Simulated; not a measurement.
# Ba2Ti2S4, r2SCAN +U: a self-consistent calculation at fixed positions

Program: an electronic-structure code (development build), plane waves with its own PAW datasets. The cell is a known structure type with other elements put in, at an estimated volume. It was generated, and needn't be a real material.

## Input

Lengths are in Å, energies in eV and positions fractional. Keys for the starting density, mixing and convergence are left out.

```yaml
crystal:
  lattice:
    - [4.61092213, 0.0, 0.0]
    - [0.0, 9.01702573, 0.0]
    - [0.03495061, 0.0, 4.61446299]
  atoms:
    - { symbol: Ba, position: [0.75, 0.1976, 0.25], spin: 0.0 }
    - { symbol: Ba, position: [0.25, 0.8024, 0.75], spin: 0.0 }
    - { symbol: Ti, position: [0.75, 0.5938, 0.25], spin: 1.0 }
    - { symbol: Ti, position: [0.25, 0.4062, 0.75], spin: 1.0 }
    - { symbol: S, position: [0.75, 0.849, 0.25], spin: 0.0 }
    - { symbol: S, position: [0.25, 0.151, 0.75], spin: 0.0 }
    - { symbol: S, position: [0.25, 0.5, 0.25], spin: 0.0 }
    - { symbol: S, position: [0.75, 0.5, 0.75], spin: 0.0 }
kpoints:
  mp_grid: { grid: [4, 2, 4], shift: [0.0, 0.0, 0.0] }
magnetization:
  spin_polarized: true
scf:
  occupations: { method: gaussian, width: 0.2716 }
hamiltonian:
  pseudopotentials: { kind: paw }
  xc: r2scan
  hubbard:
    projectors: all-electron-ortho-atomic
    sites: [{ species: Ti, l: d, u: 2.84, j: 0.93 }]
basis:
  ecutwfc: 500
```

## Result

- Free energy: -20573.2123 eV per cell, -2571.6515 eV per atom (its zero depends on the PAW datasets)
- Energy extrapolated to zero smearing: -20573.2093 eV per cell
- Valence electrons: 68
- k-points at the start of the run: 20 (the crystal's symmetry wasn't imposed)
- Spin: collinear
- Total spin moment of the cell: about 4.0 μB

Electrons near each atom are the smooth valence density's integral over a sphere (radii in Å: Ba 1.40, Ti 1.40, S 1.32). The spheres may overlap, only waves up to 11 Å⁻¹ are summed, and the values aren't ionic charges. The spin moments are the program's own, from other spheres that don't overlap.

| Atom | Electrons | Spin moment, μB |
|---|---|---|
| Ba 1 | 7.34 | 0.03 |
| Ba 2 | 7.34 | 0.03 |
| Ti 3 | 11.16 | 1.28 |
| Ti 4 | 11.16 | 1.28 |
| S 5 | 5.45 | 0.01 |
| S 6 | 5.45 | 0.01 |
| S 7 | 5.63 | 0.04 |
| S 8 | 5.63 | 0.04 |

Long-wave Fourier components of the smooth valence density, as its integral over the cell times exp(-iG·r), in electrons:

| h k l | d, Å | Re | Im |
|---|---|---|---|
| 0 1 0 | 9.017 | -17.6 | 0.00 |
| 0 2 0 | 4.508 | 3.70 | 0.00 |
| 0 1 1 | 4.108 | 6.50 | 0.00 |
| 0 1 -1 | 4.108 | -6.50 | 0.00 |
| 1 1 0 | 4.105 | -6.50 | 0.00 |
| 1 -1 0 | 4.105 | 6.50 | 0.00 |
| 1 0 1 | 3.274 | 23.6 | 0.00 |
| 1 0 -1 | 3.249 | -23.4 | 0.00 |
| 0 2 1 | 3.225 | -13.3 | 0.00 |
| 0 2 -1 | 3.225 | 13.3 | 0.00 |
| 1 2 0 | 3.224 | 13.3 | 0.00 |
| 1 -2 0 | 3.224 | -13.3 | 0.00 |
| 1 1 1 | 3.078 | -1.17 | -0.04 |
| 1 -1 1 | 3.078 | -1.17 | 0.04 |

This state isn't known to be the ground state.
